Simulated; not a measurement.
# O3VCu, r2SCAN +U with spin-orbit coupling: a self-consistent calculation at fixed positions

Program: an electronic-structure code (development build), plane waves with its own PAW datasets. The cell is strained, with displaced atoms. It was generated, and needn't be a real material.

## Input

Lengths are in Å, energies in eV and positions fractional. Keys for the starting density, mixing and convergence are left out.

```yaml
crystal:
  lattice:
    - [5.002896, -0.004676, 0.00528]
    - [2.387883, 4.868098, -0.021715]
    - [-2.421509, 1.132502, 4.136797]
  atoms:
    - { symbol: O, position: [0.38359, 0.214634, 0.000577] }
    - { symbol: V, position: [0.219864, 0.938328, 0.857492], spin: 2, spin_axis: [1.0, -0.00093, 0.00106] }
    - { symbol: O, position: [0.026207, 0.76212, 0.604783] }
    - { symbol: O, position: [0.298824, 0.753897, 0.193389] }
    - { symbol: Cu, position: [0.23283, 0.423758, 0.355477], spin: 1, spin_axis: [1.0, -0.00093, 0.00106] }
kpoints:
  mp_grid: { grid: [5, 4, 4], shift: [0.0, 0.0, 0.5] }
magnetization:
  noncollinear: true
  spin_orbit: true
scf:
  occupations: { method: fermi_dirac }
hamiltonian:
  pseudopotentials: { kind: paw_fr }
  xc: r2scan
  hubbard:
    projectors: all-electron-ortho-atomic
    sites:
      - { species: Cu, l: d, u_eff: 5.05 }
      - { species: V, l: d, u_eff: 1.75 }
basis:
  ecutwfc: 500
```

## Result

- Free energy: -11244.2265 eV per cell, -2248.8453 eV per atom (its zero depends on the PAW datasets)
- Energy extrapolated to zero smearing: -11244.1970 eV per cell
- Valence electrons: 50
- k-points at the start of the run: 80
- Spin: spinor wavefunctions
- Total spin moment of the cell: about (0.0, 0.0, 0.0) μB

Electrons near each atom are the smooth valence density's integral over a sphere (radii in Å: O 0.95, V 1.40, Cu 1.40). The spheres may overlap, only waves up to 11 Å⁻¹ are summed, and the values aren't ionic charges. The spin moments are the program's own, under a smooth weight round each atom that overlaps its neighbours', so an atom can show some of a neighbour's spin and they needn't add up to the total.

| Atom | Electrons | Spin moment (x, y, z), μB |
|---|---|---|
| O 1 | 5.42 | -0.52, 0.00, 0.00 |
| V 2 | 13.19 | 1.03, 0.00, 0.00 |
| O 3 | 5.57 | -0.27, 0.00, 0.00 |
| O 4 | 5.59 | -0.25, 0.00, 0.00 |
| Cu 5 | 17.92 | -0.11, 0.00, 0.00 |

Eigenvalues of the Hubbard occupation matrices (spin and orbital together):

- V 2 3d: 0.10 0.15 0.18 0.23 0.28 0.31 0.32 0.39 0.42 0.88
- Cu 5 3d: 0.90 0.98 0.99 0.99 0.99 1.00 1.00 1.00 1.00 1.00

Long-wave Fourier components of the smooth valence density, as its integral over the cell times exp(-iG·r), in electrons:

| h k l | d, Å | Re | Im |
|---|---|---|---|
| 0 1 0 | 4.705 | -3.63 | 1.78 |
| 0 0 1 | 4.145 | -0.90 | -6.98 |
| 1 0 -1 | 4.109 | 1.00 | -5.37 |
| 1 1 0 | 4.109 | -1.73 | 11.9 |
| 1 0 0 | 3.782 | 3.17 | -33.9 |
| 1 1 -1 | 3.650 | -6.60 | -21.4 |
| 0 1 1 | 3.607 | 7.87 | 17.0 |
| 0 1 -1 | 2.775 | 19.0 | -15.7 |
| 1 -1 -1 | 2.735 | -22.9 | -11.0 |
| 1 2 0 | 2.683 | 17.5 | -1.92 |
| 1 1 1 | 2.502 | 14.4 | -5.78 |
| 2 1 -1 | 2.500 | -13.5 | -2.76 |
| 1 0 -2 | 2.462 | -18.2 | 4.92 |
| 1 -1 0 | 2.419 | 1.31 | -0.54 |

This state isn't known to be the ground state.
